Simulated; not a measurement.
# H2Be, a composed functional: a self-consistent calculation at fixed positions

Program: an electronic-structure code (development build), plane waves with its own PAW datasets. The cell is a known structure type with other elements put in, then strained and with its atoms displaced. It was generated, and needn't be a real material.

## Input

Lengths are in Å, energies in eV and positions fractional. Keys for the starting density, mixing and convergence are left out.

```yaml
crystal:
  lattice:
    - [-0.059039, 2.158359, 2.17267]
    - [2.124168, 0.002769, 2.110862]
    - [2.155672, 2.128054, -0.028735]
  atoms:
    - { symbol: H, position: [0.280815, 0.243909, 0.245889] }
    - { symbol: H, position: [0.745348, 0.796406, 0.755461] }
    - { symbol: Be, position: [0.983323, 0.030384, 0.003726] }
kpoints:
  mp_grid: { grid: [4, 5, 4], shift: [0, 0, 0] }
magnetization:
  spin_polarized: false
scf:
  occupations: { method: fermi_dirac }
hamiltonian:
  pseudopotentials: { kind: paw }
  xc:
    exchange: pbe
    correlation: pbe
    exx: { coeff: 0.397, omega: 0.124 }
basis:
  ecutwfc: 420
```

## Result

The hybrid ran on the mesh above. Its free energy and density were then corrected to a 7×7×7 mesh, by adding the change that a PBE run showed between the two meshes.

- Free energy: -122.9878 eV per cell, -40.9959 eV per atom (its zero depends on the PAW datasets)
- Valence electrons: 4
- k-points at the start of the run: 42
- Spin: not polarised

Electrons near each atom are the smooth valence density's integral over a sphere (radii in Å: H 0.66, Be 1.31). The spheres may overlap, only waves up to 11 Å⁻¹ are summed, and the values aren't ionic charges.

| Atom | Electrons |
|---|---|
| H 1 | 0.67 |
| H 2 | 0.67 |
| Be 3 | 1.55 |

Long-wave Fourier components of the smooth valence density, as its integral over the cell times exp(-iG·r), in electrons:

| h k l | d, Å | Re | Im |
|---|---|---|---|
| 1 0 0 | 2.547 | 0.06 | 0.05 |
| 0 0 1 | 2.500 | 0.20 | -0.01 |
| 1 1 1 | 2.456 | 0.03 | 0.02 |
| 0 1 0 | 2.452 | 0.33 | -0.06 |
| 0 1 1 | 2.168 | -1.00 | 0.11 |
| 1 1 0 | 2.155 | -0.98 | 0.24 |
| 1 0 1 | 2.142 | -1.01 | 0.13 |
| 1 0 -1 | 1.561 | 0.51 | -0.05 |
| 1 -1 0 | 1.533 | 0.48 | 0.01 |
| 2 1 1 | 1.530 | 0.45 | -0.15 |
| 1 1 2 | 1.514 | 0.45 | -0.10 |
| 0 1 -1 | 1.508 | 0.47 | -0.06 |
| 1 2 1 | 1.497 | 0.41 | -0.15 |
| 1 -1 -1 | 1.327 | 0.07 | -0.01 |

This state isn't known to be the ground state.
